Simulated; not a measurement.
# As4BrO6K, PBE: a self-consistent calculation at fixed positions

Program: an electronic-structure code (development build), plane waves with its own PAW datasets. The cell matches entry 1528506 of the Crystallography Open Database, at 0.980 times its volume per atom.

## Input

Lengths are in Å, energies in eV and positions fractional. Keys for the starting density, mixing and convergence are left out.

```yaml
crystal:
  lattice:
    - [2.612035, 4.524173, 0.0]
    - [-2.612035, 4.524173, 0.0]
    - [0.0, 0.0, 8.908727]
  atoms:
    - { symbol: As, position: [0.3333, 0.3334, 0.208] }
    - { symbol: As, position: [0.6666, 0.6667, 0.208] }
    - { symbol: As, position: [0.3333, 0.3334, 0.792] }
    - { symbol: As, position: [0.6667, 0.6667, 0.792] }
    - { symbol: Br, position: [0.0, 0.0, 0.0] }
    - { symbol: O, position: [0.5, 0.5, 0.318] }
    - { symbol: O, position: [0.5, 0.0, 0.318] }
    - { symbol: O, position: [0.0, 0.5, 0.318] }
    - { symbol: O, position: [0.0, 0.5, 0.682] }
    - { symbol: O, position: [0.5, 0.0, 0.682] }
    - { symbol: O, position: [0.5, 0.5, 0.682] }
    - { symbol: K, position: [0.0, 0.0, 0.5] }
kpoints:
  mp_grid: { grid: [4, 4, 2], shift: [0.0, 0.0, 0.5] }
magnetization:
  spin_polarized: false
scf:
  occupations: { method: cold, width: 0.0182 }
  lower_state_search: "off"
hamiltonian:
  pseudopotentials: { kind: paw }
  xc: pbe
basis:
  ecutwfc: 420
```

## Result

- Free energy: -27150.8350 eV per cell, -2262.5696 eV per atom (its zero depends on the PAW datasets)
- Energy extrapolated to zero smearing: -27150.8350 eV per cell
- Valence electrons: 112
- k-points at the start of the run: 10
- Spin: not polarised

Electrons near each atom are the smooth valence density's integral over a sphere (radii in Å: As 1.40, Br 1.40, O 0.95, K 1.40). The spheres may overlap, only waves up to 11 Å⁻¹ are summed, and the values aren't ionic charges.

| Atom | Electrons |
|---|---|
| As 1 | 15.10 |
| As 2 | 15.10 |
| As 3 | 15.10 |
| As 4 | 15.10 |
| Br 5 | 6.04 |
| O 6 | 5.79 |
| O 7 | 5.79 |
| O 8 | 5.79 |
| O 9 | 5.79 |
| O 10 | 5.79 |
| O 11 | 5.79 |
| K 12 | 7.80 |

Long-wave Fourier components of the smooth valence density, as its integral over the cell times exp(-iG·r), in electrons:

| h k l | d, Å | Re | Im |
|---|---|---|---|
| 0 0 1 | 8.909 | -1.60 | 0.00 |
| 0 1 0 | 4.524 | -23.3 | 0.01 |
| 1 0 0 | 4.524 | -23.3 | 0.00 |
| 1 1 0 | 4.524 | -23.3 | 0.00 |
| 0 0 2 | 4.454 | -50.4 | 0.00 |
| 0 1 1 | 4.034 | -3.80 | 0.00 |
| 0 1 -1 | 4.034 | -3.80 | 0.00 |
| 1 0 1 | 4.034 | -3.80 | 0.00 |
| 1 0 -1 | 4.034 | -3.80 | -0.01 |
| 1 1 1 | 4.034 | -3.80 | 0.00 |
| 1 1 -1 | 4.034 | -3.80 | 0.01 |
| 0 1 2 | 3.174 | 32.0 | -0.01 |
| 0 1 -2 | 3.174 | 32.0 | -0.01 |
| 1 0 2 | 3.174 | 32.0 | 0.01 |

This state isn't known to be the ground state.
